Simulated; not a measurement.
# BaPtGe3, r2SCAN: a self-consistent calculation at fixed positions

Program: an electronic-structure code (development build), plane waves with its own PAW datasets. The cell is strained, with displaced atoms. It was generated, and needn't be a real material.

## Input

Lengths are in Å, energies in eV and positions fractional. Keys for the starting density, mixing and convergence are left out.

```yaml
crystal:
  lattice:
    - [-0.034175, 4.668395, -0.017763]
    - [4.687067, -0.034175, -0.006082]
    - [2.333266, 2.337027, -5.192831]
  atoms:
    - { symbol: Ba, position: [0.002697, 5.2e-05, 0.000667] }
    - { symbol: Pt, position: [0.642052, 0.654814, 0.700039] }
    - { symbol: Ge, position: [0.403903, 0.399991, 0.206406] }
    - { symbol: Ge, position: [0.754029, 0.254914, 0.495233] }
    - { symbol: Ge, position: [0.259142, 0.770257, 0.494097] }
kpoints:
  mp_grid: { grid: [4, 4, 4], shift: [0.0, 0.0, 0.5] }
magnetization:
  spin_polarized: false
scf:
  occupations: { method: fermi_dirac }
  lower_state_search: "off"
hamiltonian:
  pseudopotentials: { kind: paw }
  xc: r2scan
basis:
  ecutwfc: 500
```

## Result

- Free energy: -31413.3328 eV per cell, -6282.6666 eV per atom (its zero depends on the PAW datasets)
- Energy extrapolated to zero smearing: -31413.3007 eV per cell
- Valence electrons: 70
- k-points at the start of the run: 32
- Spin: not polarised

Electrons near each atom are the smooth valence density's integral over a sphere (radii in Å: Ba 1.40, Pt 1.40, Ge 1.40). The spheres may overlap, only waves up to 11 Å⁻¹ are summed, and the values aren't ionic charges.

| Atom | Electrons |
|---|---|
| Ba 1 | 7.34 |
| Pt 2 | 17.14 |
| Ge 3 | 12.88 |
| Ge 4 | 12.89 |
| Ge 5 | 12.90 |

Long-wave Fourier components of the smooth valence density, as its integral over the cell times exp(-iG·r), in electrons:

| h k l | d, Å | Re | Im |
|---|---|---|---|
| 0 0 1 | 5.181 | -18.9 | 1.87 |
| 0 1 1 | 4.274 | -12.9 | -3.97 |
| 1 0 1 | 4.268 | -10.5 | -4.54 |
| 0 1 0 | 4.266 | -10.4 | 4.76 |
| 1 0 0 | 4.244 | -12.9 | 4.31 |
| 1 -1 0 | 3.332 | 5.68 | -0.13 |
| 1 1 1 | 3.283 | 5.61 | 1.25 |
| 1 -1 1 | 2.807 | 19.8 | 1.63 |
| 1 -1 -1 | 2.798 | 21.8 | -0.94 |
| 1 0 2 | 2.787 | 16.3 | 5.77 |
| 0 1 2 | 2.784 | 16.7 | 5.12 |
| 1 1 2 | 2.783 | 19.9 | -0.59 |
| 0 1 -1 | 2.777 | 14.8 | -5.75 |
| 1 0 -1 | 2.766 | 15.6 | -5.24 |

This state isn't known to be the ground state.
